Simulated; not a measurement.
# Ge2Cu4Te6, r2SCAN with spin-orbit coupling: a self-consistent calculation at fixed positions

Program: an electronic-structure code (development build), plane waves with its own PAW datasets. The cell is a known structure type with other elements put in, at an estimated volume. It was generated, and needn't be a real material.

## Input

Lengths are in Å, energies in eV and positions fractional. Keys for the starting density, mixing and convergence are left out.

```yaml
crystal:
  lattice:
    - [0.0, 3.974859, 0.0]
    - [9.902753, -1.98743, 0.0]
    - [0.72361, 0.0, -7.050316]
  atoms:
    - { symbol: Ge, position: [0.35328, 0.70656, 0.0604] }
    - { symbol: Ge, position: [0.64672, 0.29344, 0.9396] }
    - { symbol: Cu, position: [0.28715, 0.5743, 0.4291] }
    - { symbol: Cu, position: [0.71285, 0.4257, 0.5709] }
    - { symbol: Te, position: [0.24744, 0.49488, 0.79081] }
    - { symbol: Te, position: [0.75256, 0.50512, 0.20919] }
    - { symbol: Cu, position: [0.04457, 0.08914, 0.8456] }
    - { symbol: Cu, position: [0.95543, 0.91086, 0.1544] }
    - { symbol: Te, position: [0.41811, 0.83622, 0.36949] }
    - { symbol: Te, position: [0.58189, 0.16378, 0.63051] }
    - { symbol: Te, position: [0.08826, 0.17652, 0.17152] }
    - { symbol: Te, position: [0.91174, 0.82348, 0.82848] }
kpoints:
  mp_grid: { grid: [5, 2, 3], shift: [0.0, 0.0, 0.0] }
magnetization:
  noncollinear: true
  spin_orbit: true
scf:
  occupations: { method: gaussian, width: 0.2813 }
hamiltonian:
  pseudopotentials: { kind: paw_fr }
  xc: r2scan
basis:
  ecutwfc: 500
```

## Result

- Free energy: -77018.4004 eV per cell, -6418.2000 eV per atom (its zero depends on the PAW datasets)
- Energy extrapolated to zero smearing: -77018.2762 eV per cell
- Valence electrons: 200
- k-points at the start of the run: 16
- Spin: spinor wavefunctions, with every site's spin moment under 0.01 μB

Electrons near each atom are the smooth valence density's integral over a sphere (radii in Å: Ge 1.40, Cu 1.40, Te 1.40). The spheres may overlap, only waves up to 11 Å⁻¹ are summed, and the values aren't ionic charges.

| Atom | Electrons |
|---|---|
| Ge 1 | 12.86 |
| Ge 2 | 12.86 |
| Cu 3 | 18.65 |
| Cu 4 | 18.65 |
| Te 5 | 14.19 |
| Te 6 | 14.19 |
| Cu 7 | 18.67 |
| Cu 8 | 18.67 |
| Te 9 | 14.23 |
| Te 10 | 14.23 |
| Te 11 | 14.17 |
| Te 12 | 14.17 |

Long-wave Fourier components of the smooth valence density, as the integral over the cell of the density times exp(-iG·r), in electrons:

| h k l | d, Å | Re | Im |
|---|---|---|---|
| 0 1 0 | 9.851 | -10.0 | 0.00 |
| 0 0 1 | 7.050 | 13.0 | 0.00 |
| 0 1 1 | 6.032 | 55.8 | 0.00 |
| 0 1 -1 | 5.475 | 0.88 | 0.00 |
| 0 2 0 | 4.926 | 13.0 | 0.00 |
| 0 2 1 | 4.246 | -14.7 | 0.00 |
| 1 0 0 | 3.896 | 10.2 | 0.00 |
| 1 -1 0 | 3.896 | 10.2 | 0.00 |
| 0 2 -1 | 3.857 | -25.9 | 0.00 |
| 0 0 2 | 3.525 | -8.30 | 0.00 |
| 1 0 1 | 3.440 | 23.5 | 0.00 |
| 1 -1 -1 | 3.440 | 23.5 | 0.00 |
| 0 1 2 | 3.432 | -33.4 | 0.00 |
| 1 1 0 | 3.401 | 55.9 | 0.00 |

This state isn't known to be the ground state.
